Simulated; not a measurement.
# HoBi2O4Br, r2SCAN +U: a self-consistent calculation at fixed positions

Program: an electronic-structure code (development build), plane waves with its own PAW datasets. The cell is a known structure type with other elements put in, at an estimated volume. It was generated, and needn't be a real material.

## Input

Lengths are in Å, energies in eV and positions fractional. Keys for the starting density, mixing and convergence are left out.

```yaml
crystal:
  lattice:
    - [3.918426, 0.0, 0.0]
    - [0.0, 3.918426, 0.0]
    - [0.0, 0.0, 9.1977]
  atoms:
    - { symbol: Ho, position: [0.0, 0.0, 0.0] }
    - { symbol: Bi, position: [0.5, 0.5, 0.7242] }
    - { symbol: Bi, position: [0.5, 0.5, 0.2758] }
    - { symbol: O, position: [0.5, 0.0, 0.839] }
    - { symbol: O, position: [0.0, 0.5, 0.839] }
    - { symbol: O, position: [0.5, 0.0, 0.161] }
    - { symbol: O, position: [0.0, 0.5, 0.161] }
    - { symbol: Br, position: [0.0, 0.0, 0.5] }
kpoints:
  mp_grid: { grid: [5, 5, 2], shift: [0.5, 0.5, 0.0] }
magnetization:
  spin_polarized: false
scf:
  occupations: { method: fermi_dirac }
hamiltonian:
  pseudopotentials: { kind: paw }
  xc: r2scan
  hubbard:
    projectors: all-electron-ortho-atomic
    sites: [{ species: Ho, l: f, u: 7.48, j: 0.77 }]
basis:
  ecutwfc: 500
```

## Result

- Free energy: -41221.7981 eV per cell, -5152.7248 eV per atom (its zero depends on the PAW datasets)
- Energy extrapolated to zero smearing: -41221.7980 eV per cell
- Valence electrons: 82
- k-points at the start of the run: 26 (the crystal's symmetry wasn't imposed)
- Spin: not polarised

Electrons near each atom are the smooth valence density's integral over a sphere (radii in Å: Ho 1.40, Bi 1.40, O 0.95, Br 1.40). The spheres may overlap, only waves up to 11 Å⁻¹ are summed, and the values aren't ionic charges.

| Atom | Electrons |
|---|---|
| Ho 1 | 18.65 |
| Bi 2 | 12.71 |
| Bi 3 | 12.71 |
| O 4 | 5.72 |
| O 5 | 5.72 |
| O 6 | 5.72 |
| O 7 | 5.72 |
| Br 8 | 6.11 |

Eigenvalues of the Hubbard occupation matrices (for one spin):

- Ho 1 4f: 0.01 0.04 1.00 1.00 1.00 1.00 1.00

Long-wave Fourier components of the smooth valence density, as its integral over the cell times exp(-iG·r), in electrons:

| h k l | d, Å | Re | Im |
|---|---|---|---|
| 0 0 1 | 9.198 | 21.2 | 0.00 |
| 0 0 2 | 4.599 | -8.50 | 0.00 |
| 0 1 0 | 3.918 | 0.29 | 0.00 |
| 1 0 0 | 3.918 | 0.30 | 0.00 |
| 0 1 1 | 3.605 | 14.3 | 0.00 |
| 0 1 -1 | 3.605 | 14.2 | 0.00 |
| 1 0 1 | 3.605 | 14.3 | 0.00 |
| 1 0 -1 | 3.605 | 14.3 | 0.00 |
| 0 0 3 | 3.066 | -0.19 | 0.00 |
| 0 1 2 | 2.983 | 31.0 | 0.00 |
| 0 1 -2 | 2.983 | 30.9 | 0.00 |
| 1 0 2 | 2.983 | 31.0 | 0.00 |
| 1 0 -2 | 2.983 | 31.0 | 0.00 |
| 1 1 0 | 2.771 | 12.2 | 0.00 |

This state isn't known to be the ground state.
